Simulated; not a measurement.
# B4Ir4Ca2, a composed functional: a self-consistent calculation at fixed positions

Program: an electronic-structure code (development build), plane waves with its own PAW datasets. The cell matches entry 7209442 of the Crystallography Open Database, at 0.994 times its volume per atom.

## Input

Lengths are in Å, energies in eV and positions fractional. Keys for the starting density, mixing and convergence are left out.

```yaml
crystal:
  lattice:
    - [0.0, 4.619897, 2.933038]
    - [0.0, -4.619897, 2.933038]
    - [5.353531, 0.0, -2.933038]
  atoms:
    - { symbol: B, position: [0.3202, 0.6798, 0.0] }
    - { symbol: B, position: [0.6798, 0.3202, 0.0] }
    - { symbol: B, position: [0.4298, 0.5702, 0.5] }
    - { symbol: B, position: [0.0702, 0.9298, 0.5] }
    - { symbol: Ir, position: [0.371, 0.371, 0.742] }
    - { symbol: Ir, position: [0.629, 0.629, 0.258] }
    - { symbol: Ir, position: [0.379, 0.879, 0.758] }
    - { symbol: Ir, position: [0.121, 0.621, 0.242] }
    - { symbol: Ca, position: [0.0, 0.0, 0.0] }
    - { symbol: Ca, position: [0.75, 0.25, 0.5] }
kpoints:
  mp_grid: { grid: [4, 4, 4], shift: [0.5, 0.5, 0.0] }
magnetization:
  spin_polarized: false
scf:
  occupations: { method: fermi_dirac }
  lower_state_search: "off"
hamiltonian:
  pseudopotentials: { kind: paw }
  xc:
    exchange: { pbe: { weight: 1.0, kappa: 1.218, mu: 0.152 } }
    correlation: pbe
basis:
  ecutwfc: 420
```

## Result

- Free energy: -51559.4295 eV per cell, -5155.9429 eV per atom (its zero depends on the PAW datasets)
- Energy extrapolated to zero smearing: -51559.3957 eV per cell
- Valence electrons: 100
- k-points at the start of the run: 15
- Spin: not polarised

Electrons near each atom are the smooth valence density's integral over a sphere (radii in Å: B 1.15, Ir 1.40, Ca 1.40). The spheres may overlap, only waves up to 11 Å⁻¹ are summed, and the values aren't ionic charges.

| Atom | Electrons |
|---|---|
| B 1 | 3.22 |
| B 2 | 3.22 |
| B 3 | 3.22 |
| B 4 | 3.22 |
| Ir 5 | 16.46 |
| Ir 6 | 16.46 |
| Ir 7 | 16.46 |
| Ir 8 | 16.46 |
| Ca 9 | 8.49 |
| Ca 10 | 8.49 |

Long-wave Fourier components of the smooth valence density, as its integral over the cell times exp(-iG·r), in electrons:

| h k l | d, Å | Re | Im |
|---|---|---|---|
| 0 1 0 | 4.495 | -12.7 | 12.7 |
| 0 1 -1 | 4.495 | -12.7 | -12.7 |
| 1 0 0 | 4.495 | -12.7 | -12.7 |
| 1 0 -1 | 4.495 | -12.7 | 12.7 |
| 1 -1 1 | 3.498 | 5.87 | 0.00 |
| 1 -1 -1 | 3.498 | 5.87 | 0.00 |
| 0 1 1 | 2.896 | 18.9 | 18.9 |
| 0 1 -2 | 2.896 | 18.9 | -18.9 |
| 1 0 1 | 2.896 | 18.9 | -18.9 |
| 1 0 -2 | 2.896 | 18.9 | 18.9 |
| 0 0 2 | 2.677 | -20.2 | 0.00 |
| 1 -2 0 | 2.643 | -4.87 | 4.87 |
| 1 -2 1 | 2.643 | -4.87 | -4.87 |
| 2 -1 0 | 2.643 | -4.87 | 4.87 |

This state isn't known to be the ground state.
